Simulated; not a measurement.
# Te4In4Br4, r2SCAN: a self-consistent calculation at fixed positions

Program: an electronic-structure code (development build), plane waves with its own PAW datasets. The cell is a slab in vacuum. It was generated, and needn't be a real material.

## Input

Lengths are in Å, energies in eV and positions fractional. Keys for the starting density, mixing and convergence are left out.

```yaml
crystal:
  lattice:
    - [10.512512, 0.0, 0.0]
    - [2.862421, -7.670476, 0.0]
    - [0.0, 0.0, 15.995182]
  atoms:
    - { symbol: Te, position: [0.129192, 0.630435, 0.193287] }
    - { symbol: Te, position: [0.396155, 0.055966, 0.019516] }
    - { symbol: Te, position: [0.504162, 0.750445, 0.244743] }
    - { symbol: Te, position: [0.80216, 0.054886, 0.112726] }
    - { symbol: In, position: [0.092589, 0.337756, 0.268527] }
    - { symbol: In, position: [0.292823, 0.444512, 0.078294] }
    - { symbol: In, position: [0.549935, 0.036932, 0.176162] }
    - { symbol: In, position: [0.931232, 0.660703, 0.08145] }
    - { symbol: Br, position: [0.146271, 0.06484, 0.1921] }
    - { symbol: Br, position: [0.466912, 0.602741, 0.033964] }
    - { symbol: Br, position: [0.458978, 0.303979, 0.273815] }
    - { symbol: Br, position: [0.763292, 0.527174, 0.125854] }
kpoints:
  mp_grid: { grid: [2, 3, 1], shift: [0.0, 0.0, 0.0] }
magnetization:
  spin_polarized: false
scf:
  occupations: { method: fermi_dirac }
  lower_state_search: "off"
hamiltonian:
  pseudopotentials: { kind: paw }
  xc: r2scan
basis:
  ecutwfc: 500
```

## Result

- Free energy: -61599.0604 eV per cell, -5133.2550 eV per atom (its zero depends on the PAW datasets)
- Energy extrapolated to zero smearing: -61598.8696 eV per cell
- Valence electrons: 144
- k-points at the start of the run: 4
- Spin: not polarised

Electrons near each atom are the smooth valence density's integral over a sphere (radii in Å: Te 1.40, In 1.40, Br 1.40). The spheres may overlap, only waves up to 11 Å⁻¹ are summed, and the values aren't ionic charges.

| Atom | Electrons |
|---|---|
| Te 1 | 14.18 |
| Te 2 | 13.92 |
| Te 3 | 13.94 |
| Te 4 | 13.97 |
| In 5 | 11.39 |
| In 6 | 11.31 |
| In 7 | 11.36 |
| In 8 | 11.40 |
| Br 9 | 6.10 |
| Br 10 | 6.02 |
| Br 11 | 6.07 |
| Br 12 | 6.05 |

Long-wave Fourier components of the smooth valence density, as the integral over the cell of the density times exp(-iG·r), in electrons:

| h k l | d, Å | Re | Im |
|---|---|---|---|
| 0 0 1 | 15.995 | 72.6 | -97.7 |
| 1 0 0 | 9.849 | -13.8 | -16.5 |
| 1 0 1 | 8.387 | -17.8 | -0.24 |
| 1 0 -1 | 8.387 | 1.80 | -7.15 |
| 0 0 2 | 7.998 | -20.0 | -66.1 |
| 0 1 0 | 7.670 | -1.55 | 4.90 |
| 1 1 0 | 7.443 | -29.2 | 17.5 |
| 0 1 1 | 6.916 | 9.48 | 9.26 |
| 0 1 -1 | 6.916 | -0.23 | -0.02 |
| 1 1 1 | 6.748 | -3.42 | 35.3 |
| 1 1 -1 | 6.748 | -24.3 | 0.24 |
| 1 0 2 | 6.208 | 1.21 | 0.33 |
| 1 0 -2 | 6.208 | -11.1 | 10.0 |
| 0 1 2 | 5.536 | 14.7 | -6.27 |

This state isn't known to be the ground state.
